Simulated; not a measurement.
# Pb6Sb6Ni4, a composed functional: a self-consistent calculation at fixed positions

Program: an electronic-structure code (development build), plane waves with its own PAW datasets. The cell is a known structure type with other elements put in, at an estimated volume. It was generated, and needn't be a real material.

## Input

Lengths are in Å, energies in eV and positions fractional. Keys for the starting density, mixing and convergence are left out.

```yaml
crystal:
  lattice:
    - [4.69448284, 0.0, 0.0]
    - [2.34724091, -5.71186395, 0.0]
    - [0.0, 0.0, -15.4600028]
  atoms:
    - { symbol: Pb, position: [0.3625, 0.275, 0.75] }
    - { symbol: Pb, position: [0.6375, 0.725, 0.25] }
    - { symbol: Sb, position: [0.3845, 0.231, 0.9611] }
    - { symbol: Sb, position: [0.6155, 0.769, 0.4611] }
    - { symbol: Sb, position: [0.6155, 0.769, 0.0389] }
    - { symbol: Sb, position: [0.3845, 0.231, 0.5389] }
    - { symbol: Pb, position: [0.0834, 0.8332, 0.8883] }
    - { symbol: Pb, position: [0.9166, 0.1668, 0.3883] }
    - { symbol: Pb, position: [0.9166, 0.1668, 0.1117] }
    - { symbol: Pb, position: [0.0834, 0.8332, 0.6117] }
    - { symbol: Ni, position: [0.2077, 0.5846, 0.40417] }
    - { symbol: Ni, position: [0.7923, 0.4154, 0.90417] }
    - { symbol: Ni, position: [0.7923, 0.4154, 0.59583] }
    - { symbol: Ni, position: [0.2077, 0.5846, 0.09583] }
    - { symbol: Sb, position: [0.6598, 0.6804, 0.75] }
    - { symbol: Sb, position: [0.3402, 0.3196, 0.25] }
kpoints:
  mp_grid: { grid: [4, 3, 2], shift: [0.5, 0.0, 0.0] }
magnetization:
  spin_polarized: false
scf:
  occupations: { method: fermi_dirac }
  lower_state_search: "off"
hamiltonian:
  pseudopotentials: { kind: paw }
  xc: { exchange: r2scan, correlation: pbesol }
basis:
  ecutwfc: 500
```

## Result

- Free energy: -134059.5417 eV per cell, -8378.7214 eV per atom (its zero depends on the PAW datasets)
- Energy extrapolated to zero smearing: -134059.4049 eV per cell
- Valence electrons: 246
- k-points at the start of the run: 12
- Spin: not polarised

Electrons near each atom are the smooth valence density's integral over a sphere (radii in Å: Pb 1.40, Sb 1.40, Ni 1.38). The spheres may overlap, only waves up to 11 Å⁻¹ are summed, and the values aren't ionic charges.

| Atom | Electrons |
|---|---|
| Pb 1 | 11.87 |
| Pb 2 | 11.87 |
| Sb 3 | 13.11 |
| Sb 4 | 13.11 |
| Sb 5 | 13.11 |
| Sb 6 | 13.11 |
| Pb 7 | 11.87 |
| Pb 8 | 11.87 |
| Pb 9 | 11.87 |
| Pb 10 | 11.87 |
| Ni 11 | 17.32 |
| Ni 12 | 17.32 |
| Ni 13 | 17.32 |
| Ni 14 | 17.32 |
| Sb 15 | 13.09 |
| Sb 16 | 13.09 |

Long-wave Fourier components of the smooth valence density, as its integral over the cell times exp(-iG·r), in electrons:

| h k l | d, Å | Re | Im |
|---|---|---|---|
| 0 0 2 | 7.730 | 28.8 | 0.00 |
| 0 1 0 | 5.712 | -42.6 | 0.00 |
| 0 1 1 | 5.358 | 5.30 | 0.00 |
| 0 1 -1 | 5.358 | -5.30 | 0.00 |
| 0 1 2 | 4.594 | 1.81 | 0.00 |
| 0 1 -2 | 4.594 | 1.81 | 0.00 |
| 1 0 0 | 4.342 | -8.04 | 0.00 |
| 1 1 0 | 4.342 | -8.04 | 0.00 |
| 1 1 1 | 4.180 | 18.0 | 0.00 |
| 1 1 -1 | 4.180 | -18.0 | 0.00 |
| 1 0 1 | 4.180 | -18.0 | 0.00 |
| 1 0 -1 | 4.180 | 18.0 | 0.00 |
| 0 0 4 | 3.865 | -16.4 | 0.00 |
| 0 1 3 | 3.826 | 31.4 | 0.00 |

This state isn't known to be the ground state.
